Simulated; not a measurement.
# O2ErRb, a composed functional: a self-consistent calculation at fixed positions

Program: an electronic-structure code (development build), plane waves with its own PAW datasets. The cell is strained, with displaced atoms. It was generated, and needn't be a real material.

## Input

Lengths are in Å, energies in eV and positions fractional. Keys for the starting density, mixing and convergence are left out.

```yaml
crystal:
  lattice:
    - [3.387983, 0.002362, -0.003241]
    - [-1.691946, 2.940534, 0.011658]
    - [-1.699384, 1.001115, 6.347366]
  atoms:
    - { symbol: O, position: [0.266123, 0.778279, 0.669432] }
    - { symbol: O, position: [0.725699, 0.13769, 0.312243] }
    - { symbol: Er, position: [0.442246, 0.472296, 0.511708] }
    - { symbol: Rb, position: [0.010752, 0.017381, 0.004759] }
kpoints:
  mp_grid: { grid: [6, 6, 3], shift: [0.0, 0.0, 0.5] }
magnetization:
  spin_polarized: false
scf:
  occupations: { method: fermi_dirac }
  lower_state_search: standard
hamiltonian:
  pseudopotentials: { kind: paw }
  xc: { exchange: r2scan, correlation: pbe }
basis:
  ecutwfc: 500
```

## Result

- Free energy: -16514.6426 eV per cell, -4128.6607 eV per atom (its zero depends on the PAW datasets)
- Energy extrapolated to zero smearing: -16514.4701 eV per cell
- Valence electrons: 43
- k-points at the start of the run: 56
- Spin: not polarised

Electrons near each atom are the smooth valence density's integral over a sphere (radii in Å: O 0.95, Er 1.40, Rb 1.40). The spheres may overlap, only waves up to 11 Å⁻¹ are summed, and the values aren't ionic charges.

| Atom | Electrons |
|---|---|
| O 1 | 5.81 |
| O 2 | 5.72 |
| Er 3 | 20.31 |
| Rb 4 | 7.57 |

Long-wave Fourier components of the smooth valence density, as its integral over the cell times exp(-iG·r), in electrons:

| h k l | d, Å | Re | Im |
|---|---|---|---|
| 0 0 1 | 6.342 | -17.2 | 0.89 |
| 0 0 2 | 3.171 | 13.3 | -3.14 |
| 0 1 0 | 2.904 | -6.20 | -1.88 |
| 1 0 0 | 2.904 | -10.4 | -5.33 |
| 1 -1 -1 | 2.902 | -8.51 | -3.72 |
| 0 1 1 | 2.816 | 9.22 | -1.91 |
| 1 0 -1 | 2.806 | 8.96 | 5.94 |
| 1 -1 0 | 2.800 | 9.25 | 4.73 |
| 1 -1 -2 | 2.503 | 21.5 | 2.14 |
| 1 0 1 | 2.501 | 22.9 | 3.95 |
| 0 1 -1 | 2.494 | 20.3 | 3.88 |
| 0 1 2 | 2.335 | -6.22 | 0.42 |
| 1 0 -2 | 2.323 | -1.41 | -6.41 |
| 1 -1 1 | 2.318 | -4.14 | -2.24 |

This state isn't known to be the ground state.
